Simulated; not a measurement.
# F12Rb4Co2Ga, PBEsol: a self-consistent calculation at fixed positions

Program: an electronic-structure code (development build), plane waves with its own PAW datasets. The cell is a crystal's, with a point defect. It was generated, and needn't be a real material.

## Input

Lengths are in Å, energies in eV and positions fractional. Keys for the starting density, mixing and convergence are left out.

```yaml
crystal:
  lattice:
    - [-4.240097, 8.558217, 4.261807]
    - [4.234098, -0.007793, 4.271395]
    - [4.220678, 4.266585, 0.005627]
  atoms:
    - { symbol: F, position: [0.400742, 0.598285, 0.195657] }
    - { symbol: F, position: [0.902942, 0.091919, 0.198052] }
    - { symbol: F, position: [0.10028, 0.901039, 0.195523] }
    - { symbol: F, position: [0.597103, 0.401057, 0.204389] }
    - { symbol: F, position: [0.097806, 0.898648, 0.805429] }
    - { symbol: F, position: [0.597651, 0.405239, 0.803134] }
    - { symbol: F, position: [0.40031, 0.603314, 0.803172] }
    - { symbol: F, position: [0.906732, 0.101198, 0.800219] }
    - { symbol: F, position: [0.095224, 0.298004, 0.806429] }
    - { symbol: F, position: [0.600888, 0.799429, 0.796658] }
    - { symbol: F, position: [0.398756, 0.205072, 0.199151] }
    - { symbol: F, position: [0.902394, 0.703543, 0.2022] }
    - { symbol: Rb, position: [0.125261, 0.378137, 0.24707] }
    - { symbol: Rb, position: [0.625263, 0.876742, 0.251486] }
    - { symbol: Rb, position: [0.373353, 0.123073, 0.75254] }
    - { symbol: Rb, position: [0.87513, 0.628322, 0.750973] }
    - { symbol: Co, position: [0.997298, 0.004038, 0.003783] }
    - { symbol: Co, position: [0.499023, 0.498433, 0.00309] }
    - { symbol: Ga, position: [0.256959, 0.763542, 0.591681] }
kpoints:
  mp_grid: { grid: [2, 4, 4], shift: [0.5, 0.5, 0.0] }
magnetization:
  spin_polarized: false
scf:
  occupations: { method: gaussian, width: 0.0259 }
  lower_state_search: "off"
hamiltonian:
  pseudopotentials: { kind: paw }
  xc: pbesol
basis:
  ecutwfc: 420
```

## Result

- Free energy: -36407.8191 eV per cell, -1916.2010 eV per atom (its zero depends on the PAW datasets)
- Energy extrapolated to zero smearing: -36407.8083 eV per cell
- Valence electrons: 167
- k-points at the start of the run: 16
- Spin: not polarised

Electrons near each atom are the smooth valence density's integral over a sphere (radii in Å: F 0.96, Rb 1.40, Co 1.39, Ga 1.40). The spheres may overlap, only waves up to 11 Å⁻¹ are summed, and the values aren't ionic charges.

| Atom | Electrons |
|---|---|
| F 1 | 6.81 |
| F 2 | 6.86 |
| F 3 | 6.77 |
| F 4 | 6.76 |
| F 5 | 6.79 |
| F 6 | 6.80 |
| F 7 | 6.80 |
| F 8 | 6.81 |
| F 9 | 6.80 |
| F 10 | 6.75 |
| F 11 | 6.79 |
| F 12 | 6.78 |
| Rb 13 | 7.48 |
| Rb 14 | 7.47 |
| Rb 15 | 7.48 |
| Rb 16 | 7.47 |
| Co 17 | 21.72 |
| Co 18 | 21.26 |
| Ga 19 | 11.64 |

Long-wave Fourier components of the smooth valence density, as its integral over the cell times exp(-iG·r), in electrons:

| h k l | d, Å | Re | Im |
|---|---|---|---|
| 1 0 0 | 9.835 | -0.12 | -12.4 |
| 0 1 0 | 5.147 | 1.06 | 11.2 |
| 1 0 1 | 5.143 | 6.71 | 8.36 |
| 0 1 1 | 5.107 | -7.00 | -9.21 |
| 1 -1 0 | 4.925 | 43.7 | 0.15 |
| 2 0 0 | 4.918 | 44.0 | 1.53 |
| 1 1 1 | 4.913 | 46.9 | 6.21 |
| 0 0 1 | 4.904 | 45.1 | 5.10 |
| 2 0 1 | 4.275 | 43.4 | -6.01 |
| 1 1 0 | 4.266 | 45.3 | -1.10 |
| 1 -1 -1 | 4.229 | 44.0 | 7.66 |
| 2 1 1 | 3.916 | 7.29 | 7.31 |
| 2 -1 0 | 3.911 | 0.05 | 11.4 |
| 1 0 -1 | 3.892 | -4.32 | 7.86 |

This state isn't known to be the ground state.
